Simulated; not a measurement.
# C4Cl12F12Si4, PBE: a self-consistent calculation at fixed positions

Program: an electronic-structure code (development build), plane waves with its own PAW datasets. The cell is a slab in vacuum. It was generated, and needn't be a real material.

## Input

Lengths are in Å, energies in eV and positions fractional. Keys for the starting density, mixing and convergence are left out.

```yaml
crystal:
  lattice:
    - [6.081926, 0.0, 0.0]
    - [0.2976, -7.248217, 0.0]
    - [0.0, 0.0, 30.57239979]
  atoms:
    - { symbol: C, position: [0.241252, 0.559419, 0.48610753] }
    - { symbol: C, position: [0.265001, 0.767702, 0.71756707] }
    - { symbol: C, position: [0.750598, 0.685737, 0.32025686] }
    - { symbol: C, position: [0.807509, 0.915764, 0.555499] }
    - { symbol: Cl, position: [0.211635, 0.119168, 0.47099817] }
    - { symbol: Cl, position: [0.250797, 0.332831, 0.70402128] }
    - { symbol: Cl, position: [0.806846, 0.847133, 0.41727889] }
    - { symbol: Cl, position: [0.856488, 0.05737, 0.65320246] }
    - { symbol: Cl, position: [0.820712, 0.114111, 0.33471427] }
    - { symbol: Cl, position: [0.822183, 0.314714, 0.56520886] }
    - { symbol: Cl, position: [0.219663, 0.402362, 0.38850864] }
    - { symbol: Cl, position: [0.23776, 0.621187, 0.62747654] }
    - { symbol: F, position: [0.058037, 0.561084, 0.48979469] }
    - { symbol: F, position: [0.048897, 0.786675, 0.72197145] }
    - { symbol: F, position: [0.970286, 0.651284, 0.31456471] }
    - { symbol: F, position: [0.001784, 0.878316, 0.54661585] }
    - { symbol: Cl, position: [0.660541, 0.325182, 0.45112161] }
    - { symbol: Cl, position: [0.673467, 0.538198, 0.68154251] }
    - { symbol: Cl, position: [0.359112, 0.915717, 0.36069703] }
    - { symbol: Cl, position: [0.389819, 0.13981, 0.59457912] }
    - { symbol: Si, position: [0.364036, 0.344472, 0.44234793] }
    - { symbol: Si, position: [0.377424, 0.557517, 0.68395523] }
    - { symbol: Si, position: [0.677476, 0.891251, 0.36029351] }
    - { symbol: Si, position: [0.725042, 0.087757, 0.59059932] }
    - { symbol: F, position: [0.328644, 0.316322, 0.28751032] }
    - { symbol: F, position: [0.347104, 0.519872, 0.52366338] }
    - { symbol: F, position: [0.720077, 0.540551, 0.33339772] }
    - { symbol: F, position: [0.718449, 0.746664, 0.56949113] }
    - { symbol: F, position: [0.698688, 0.7185, 0.27802855] }
    - { symbol: F, position: [0.70965, 0.91295, 0.51915654] }
    - { symbol: F, position: [0.341549, 0.707949, 0.46800788] }
    - { symbol: F, position: [0.342939, 0.911767, 0.70454691] }
kpoints:
  mp_grid: { grid: [3, 3, 1], shift: [0.0, 0.5, 0.0] }
magnetization:
  spin_polarized: false
scf:
  occupations: { method: methfessel_paxton, width: 0.0578 }
  lower_state_search: "off"
hamiltonian:
  pseudopotentials: { kind: paw }
  xc: pbe
efield:
  axis: 3
  dipole_correction: true
basis:
  ecutwfc: 420
```

## Result

- Free energy: -26198.7378 eV per cell, -818.7106 eV per atom (its zero depends on the PAW datasets)
- Energy extrapolated to zero smearing: -26198.7303 eV per cell
- Valence electrons: 200
- k-points at the start of the run: 5
- Spin: not polarised

Electrons near each atom are the smooth valence density's integral over a sphere (radii in Å: C 1.06, Cl 1.28, F 0.96, Si 1.40). The spheres may overlap, only waves up to 11 Å⁻¹ are summed, and the values aren't ionic charges.

| Atom | Electrons |
|---|---|
| C 1 | 6.66 |
| C 2 | 5.47 |
| C 3 | 6.58 |
| C 4 | 6.43 |
| Cl 5 | 6.28 |
| Cl 6 | 6.39 |
| Cl 7 | 6.39 |
| Cl 8 | 6.27 |
| Cl 9 | 6.29 |
| Cl 10 | 6.37 |
| Cl 11 | 6.36 |
| Cl 12 | 6.35 |
| F 13 | 7.15 |
| F 14 | 6.85 |
| F 15 | 6.89 |
| F 16 | 7.00 |
| Cl 17 | 6.46 |
| Cl 18 | 6.48 |
| Cl 19 | 6.36 |
| Cl 20 | 6.28 |
| Si 21 | 4.91 |
| Si 22 | 5.33 |
| Si 23 | 4.83 |
| Si 24 | 4.89 |
| F 25 | 6.38 |
| F 26 | 6.88 |
| F 27 | 7.15 |
| F 28 | 6.81 |
| F 29 | 6.85 |
| F 30 | 6.98 |
| F 31 | 6.83 |
| F 32 | 6.96 |

Long-wave Fourier components of the smooth valence density, as the integral over the cell of the density times exp(-iG·r), in electrons:

| h k l | d, Å | Re | Im |
|---|---|---|---|
| 0 0 1 | 30.572 | -133 | 2.62 |
| 0 0 2 | 15.286 | 11.8 | -0.98 |
| 0 0 3 | 10.191 | 31.9 | 1.33 |
| 0 0 4 | 7.643 | 12.6 | -9.49 |
| 0 1 0 | 7.248 | -8.26 | 29.2 |
| 0 1 1 | 7.053 | 0.84 | -5.15 |
| 0 1 -1 | 7.053 | 5.89 | -25.3 |
| 0 1 2 | 6.549 | 4.04 | -15.1 |
| 0 1 -2 | 6.549 | 3.42 | 2.97 |
| 0 0 5 | 6.114 | -48.0 | 16.8 |
| 1 0 0 | 6.077 | -0.01 | 0.17 |
| 1 0 1 | 5.960 | 18.1 | 0.34 |
| 1 0 -1 | 5.960 | -18.9 | -4.24 |
| 0 1 3 | 5.907 | -0.54 | 7.52 |

This state isn't known to be the ground state.
